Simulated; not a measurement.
# Ag3BO3, r2SCAN: a self-consistent calculation at fixed positions

Program: an electronic-structure code (development build), plane waves with its own PAW datasets. The cell is disordered. It was generated, and needn't be a real material.

## Input

Lengths are in Å, energies in eV and positions fractional. Keys for the starting density, mixing and convergence are left out.

```yaml
crystal:
  lattice:
    - [4.562778, 0.503462, -0.320398]
    - [0.697346, 4.578171, 0.672025]
    - [0.596416, 0.496879, 5.276373]
  atoms:
    - { symbol: Ag, position: [0.644359, 0.468558, 0.210991] }
    - { symbol: Ag, position: [0.694983, 0.048892, 0.859385] }
    - { symbol: Ag, position: [0.052302, 0.803458, 0.37246] }
    - { symbol: B, position: [0.662222, 0.601268, 0.683404] }
    - { symbol: O, position: [0.136398, 0.197429, 0.636931] }
    - { symbol: O, position: [0.18296, 0.296023, 0.264802] }
    - { symbol: O, position: [0.513333, 0.004373, 0.44367] }
kpoints:
  mp_grid: { grid: [4, 4, 4], shift: [0.0, 0.0, 0.0] }
magnetization:
  spin_polarized: false
scf:
  occupations: { method: tetrahedron }
  lower_state_search: "off"
hamiltonian:
  pseudopotentials: { kind: paw }
  xc: r2scan
basis:
  ecutwfc: 500
```

## Result

- Free energy: -24659.3431 eV per cell, -3522.7633 eV per atom (its zero depends on the PAW datasets)
- Valence electrons: 78
- k-points at the start of the run: 36
- Spin: not polarised

Electrons near each atom are the smooth valence density's integral over a sphere (radii in Å: Ag 1.40, B 1.15, O 0.95). The spheres may overlap, only waves up to 11 Å⁻¹ are summed, and the values aren't ionic charges.

| Atom | Electrons |
|---|---|
| Ag 1 | 17.90 |
| Ag 2 | 17.87 |
| Ag 3 | 17.87 |
| B 4 | 2.10 |
| O 5 | 5.31 |
| O 6 | 5.36 |
| O 7 | 5.42 |

Long-wave Fourier components of the smooth valence density, as its integral over the cell times exp(-iG·r), in electrons:

| h k l | d, Å | Re | Im |
|---|---|---|---|
| 0 0 1 | 5.164 | -6.98 | -16.1 |
| 1 0 0 | 4.461 | -0.73 | 15.2 |
| 0 1 0 | 4.399 | 8.51 | -2.02 |
| 0 1 1 | 3.846 | 5.42 | 11.0 |
| 1 1 0 | 3.592 | 6.71 | 10.2 |
| 1 0 -1 | 3.392 | -6.40 | 19.0 |
| 1 0 1 | 3.360 | -16.5 | 12.2 |
| 1 1 1 | 3.257 | -4.70 | -10.2 |
| 0 1 -1 | 3.005 | -10.4 | -26.7 |
| 1 -1 0 | 2.813 | 1.95 | -9.05 |
| 1 1 -1 | 2.714 | 8.99 | 11.7 |
| 1 -1 -1 | 2.659 | 21.0 | 18.5 |
| 0 0 2 | 2.582 | -14.6 | 15.6 |
| 0 1 2 | 2.511 | 0.76 | 26.2 |

This state isn't known to be the ground state.
